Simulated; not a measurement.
# F6KNa2Bi, r2SCAN: a self-consistent calculation at fixed positions

Program: an electronic-structure code (development build), plane waves with its own PAW datasets. The cell is a known structure type with other elements put in, at an estimated volume. It was generated, and needn't be a real material.

## Input

Lengths are in Å, energies in eV and positions fractional. Keys for the starting density, mixing and convergence are left out.

```yaml
crystal:
  lattice:
    - [0.0, 4.400268, 4.400268]
    - [4.400268, 0.0, 4.400268]
    - [4.400268, 4.400268, 0.0]
  atoms:
    - { symbol: F, position: [0.765, 0.235, 0.235] }
    - { symbol: F, position: [0.235, 0.765, 0.235] }
    - { symbol: F, position: [0.235, 0.765, 0.765] }
    - { symbol: F, position: [0.765, 0.235, 0.765] }
    - { symbol: F, position: [0.235, 0.235, 0.765] }
    - { symbol: F, position: [0.765, 0.765, 0.235] }
    - { symbol: K, position: [0.5, 0.5, 0.5] }
    - { symbol: Na, position: [0.25, 0.25, 0.25] }
    - { symbol: Na, position: [0.75, 0.75, 0.75] }
    - { symbol: Bi, position: [0.0, 0.0, 0.0] }
kpoints:
  mp_grid: { grid: [4, 4, 4], shift: [0.0, 0.0, 0.0] }
magnetization:
  spin_polarized: false
scf:
  occupations: { method: fermi_dirac }
  lower_state_search: "off"
hamiltonian:
  pseudopotentials: { kind: paw }
  xc: r2scan
basis:
  ecutwfc: 500
```

## Result

- Free energy: -21795.5307 eV per cell, -2179.5531 eV per atom (its zero depends on the PAW datasets)
- Energy extrapolated to zero smearing: -21795.5307 eV per cell
- Valence electrons: 84
- k-points at the start of the run: 8
- Spin: not polarised

Electrons near each atom are the smooth valence density's integral over a sphere (radii in Å: F 0.96, K 1.40, Na 1.40, Bi 1.40). The spheres may overlap, only waves up to 11 Å⁻¹ are summed, and the values aren't ionic charges.

| Atom | Electrons |
|---|---|
| F 1 | 6.78 |
| F 2 | 6.78 |
| F 3 | 6.78 |
| F 4 | 6.78 |
| F 5 | 6.78 |
| F 6 | 6.78 |
| K 7 | 8.11 |
| Na 8 | 8.04 |
| Na 9 | 8.04 |
| Bi 10 | 13.25 |

Long-wave Fourier components of the smooth valence density, as its integral over the cell times exp(-iG·r), in electrons:

| h k l | d, Å | Re | Im |
|---|---|---|---|
| 0 0 1 | 5.081 | 7.97 | 0.00 |
| 0 1 0 | 5.081 | 7.97 | 0.00 |
| 1 0 0 | 5.081 | 7.97 | 0.00 |
| 1 1 1 | 5.081 | 7.97 | 0.00 |
| 0 1 1 | 4.400 | 15.4 | 0.00 |
| 1 0 1 | 4.400 | 15.4 | 0.00 |
| 1 1 0 | 4.400 | 15.4 | 0.00 |
| 0 1 -1 | 3.111 | 15.9 | 0.00 |
| 1 0 -1 | 3.111 | 15.9 | 0.00 |
| 1 1 2 | 3.111 | 15.9 | 0.00 |
| 1 2 1 | 3.111 | 15.9 | 0.00 |
| 1 -1 0 | 3.111 | 15.9 | 0.00 |
| 2 1 1 | 3.111 | 15.9 | 0.00 |
| 0 1 2 | 2.654 | 1.47 | 0.00 |

This state isn't known to be the ground state.
